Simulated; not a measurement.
# TeAg2Na2O6, PBE: a self-consistent calculation at fixed positions

Program: an electronic-structure code (development build), plane waves with its own PAW datasets. The cell is a known structure type with other elements put in, then strained and with its atoms displaced. It was generated, and needn't be a real material.

## Input

Lengths are in Å, energies in eV and positions fractional. Keys for the starting density, mixing and convergence are left out.

```yaml
crystal:
  lattice:
    - [2.966178, 4.469332, -0.004274]
    - [3.024452, -4.507661, -0.019283]
    - [2.532292, -0.025462, -5.588724]
  atoms:
    - { symbol: Te, position: [0.04016, 0.984174, 0.963517] }
    - { symbol: Ag, position: [0.640446, 0.340858, 0.007943] }
    - { symbol: Ag, position: [0.298789, 0.622269, 0.021823] }
    - { symbol: Na, position: [0.21604, 0.815803, 0.495088] }
    - { symbol: Na, position: [0.77033, 0.140804, 0.552755] }
    - { symbol: O, position: [0.330093, 0.992688, 0.843076] }
    - { symbol: O, position: [0.949183, 0.589004, 0.213567] }
    - { symbol: O, position: [0.686464, 0.954931, 0.180045] }
    - { symbol: O, position: [0.06644, 0.346713, 0.783256] }
    - { symbol: O, position: [0.765071, 0.710067, 0.819693] }
    - { symbol: O, position: [0.255992, 0.2539, 0.150597] }
kpoints:
  mp_grid: { grid: [4, 4, 3], shift: [0.0, 0.5, 0.5] }
magnetization:
  spin_polarized: false
scf:
  occupations: { method: fermi_dirac }
  lower_state_search: "off"
hamiltonian:
  pseudopotentials: { kind: paw }
  xc: pbe
basis:
  ecutwfc: 420
```

## Result

- Free energy: -28525.5966 eV per cell, -2593.2361 eV per atom (its zero depends on the PAW datasets)
- Energy extrapolated to zero smearing: -28525.5254 eV per cell
- Valence electrons: 108
- k-points at the start of the run: 24
- Spin: not polarised

Electrons near each atom are the smooth valence density's integral over a sphere (radii in Å: Te 1.40, Ag 1.40, Na 1.40, O 0.95). The spheres may overlap, only waves up to 11 Å⁻¹ are summed, and the values aren't ionic charges.

| Atom | Electrons |
|---|---|
| Te 1 | 15.90 |
| Ag 2 | 18.83 |
| Ag 3 | 18.88 |
| Na 4 | 8.26 |
| Na 5 | 8.30 |
| O 6 | 6.23 |
| O 7 | 5.67 |
| O 8 | 5.62 |
| O 9 | 5.66 |
| O 10 | 5.72 |
| O 11 | 5.80 |

Long-wave Fourier components of the smooth valence density, as its integral over the cell times exp(-iG·r), in electrons:

| h k l | d, Å | Re | Im |
|---|---|---|---|
| 0 0 1 | 5.579 | 43.7 | 2.29 |
| 0 1 0 | 4.678 | 1.52 | 0.03 |
| 1 0 0 | 4.635 | 5.31 | -5.85 |
| 1 -1 0 | 4.488 | -9.25 | -3.75 |
| 0 1 1 | 4.459 | -10.6 | 3.11 |
| 1 0 1 | 4.410 | -6.24 | -2.40 |
| 1 -1 -1 | 3.503 | 10.5 | -8.43 |
| 1 -1 1 | 3.491 | 12.4 | -3.33 |
| 0 1 -1 | 3.081 | -12.9 | -7.80 |
| 1 0 -1 | 3.072 | -5.05 | -8.86 |
| 1 1 1 | 2.986 | 22.3 | 5.39 |
| 0 1 2 | 2.897 | -6.07 | 5.06 |
| 1 0 2 | 2.880 | -3.44 | -2.39 |
| 0 0 2 | 2.789 | 26.2 | -4.36 |

This state isn't known to be the ground state.
